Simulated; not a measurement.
# SN4Zn, PBE: a self-consistent calculation at fixed positions

Program: an electronic-structure code (development build), plane waves with its own PAW datasets. The cell is a known structure type with other elements put in, then strained and with its atoms displaced. It was generated, and needn't be a real material.

## Input

Lengths are in Å, energies in eV and positions fractional. Keys for the starting density, mixing and convergence are left out.

```yaml
crystal:
  lattice:
    - [0.025083, 3.630186, 3.659804]
    - [3.685048, 0.009758, 3.675129]
    - [3.661335, 3.621797, 0.033471]
  atoms:
    - { symbol: S, position: [0.005064, 0.998122, 0.001776] }
    - { symbol: "N", position: [0.881556, 0.868856, 0.873457] }
    - { symbol: "N", position: [0.889295, 0.885738, 0.355815] }
    - { symbol: "N", position: [0.366687, 0.877476, 0.879218] }
    - { symbol: "N", position: [0.867526, 0.363113, 0.884434] }
    - { symbol: Zn, position: [0.739211, 0.753033, 0.753395] }
kpoints:
  mp_grid: { grid: [4, 4, 4], shift: [0.0, 0.0, 0.5] }
magnetization:
  spin_polarized: false
scf:
  occupations: { method: fermi_dirac }
  lower_state_search: "off"
hamiltonian:
  pseudopotentials: { kind: paw }
  xc: pbe
basis:
  ecutwfc: 420
```

## Result

- Free energy: -5744.0983 eV per cell, -957.3497 eV per atom (its zero depends on the PAW datasets)
- Energy extrapolated to zero smearing: -5743.9592 eV per cell
- Valence electrons: 38
- k-points at the start of the run: 32
- Spin: not polarised

Electrons near each atom are the smooth valence density's integral over a sphere (radii in Å: S 1.32, N 1.02, Zn 1.40). The spheres may overlap, only waves up to 11 Å⁻¹ are summed, and the values aren't ionic charges.

| Atom | Electrons |
|---|---|
| S 1 | 8.82 |
| N 2 | 5.14 |
| N 3 | 5.31 |
| N 4 | 5.37 |
| N 5 | 5.22 |
| Zn 6 | 15.02 |

Long-wave Fourier components of the smooth valence density, as its integral over the cell times exp(-iG·r), in electrons:

| h k l | d, Å | Re | Im |
|---|---|---|---|
| 1 1 1 | 4.234 | 9.82 | -15.5 |
| 0 1 0 | 4.219 | 9.99 | 15.2 |
| 1 0 0 | 4.196 | 9.15 | 14.9 |
| 0 0 1 | 4.183 | 10.2 | 14.8 |
| 0 1 1 | 3.660 | -5.77 | 0.35 |
| 1 1 0 | 3.651 | -4.76 | -0.54 |
| 1 0 1 | 3.621 | -5.61 | -0.60 |
| 1 2 1 | 2.602 | 9.48 | -0.86 |
| 2 1 1 | 2.577 | 9.25 | 0.46 |
| 1 1 2 | 2.575 | 9.37 | -0.39 |
| 1 -1 0 | 2.574 | 9.28 | 0.17 |
| 1 0 -1 | 2.568 | 9.28 | 1.21 |
| 0 1 -1 | 2.564 | 9.35 | 0.35 |
| 1 2 2 | 2.214 | -1.83 | 3.04 |

This state isn't known to be the ground state.
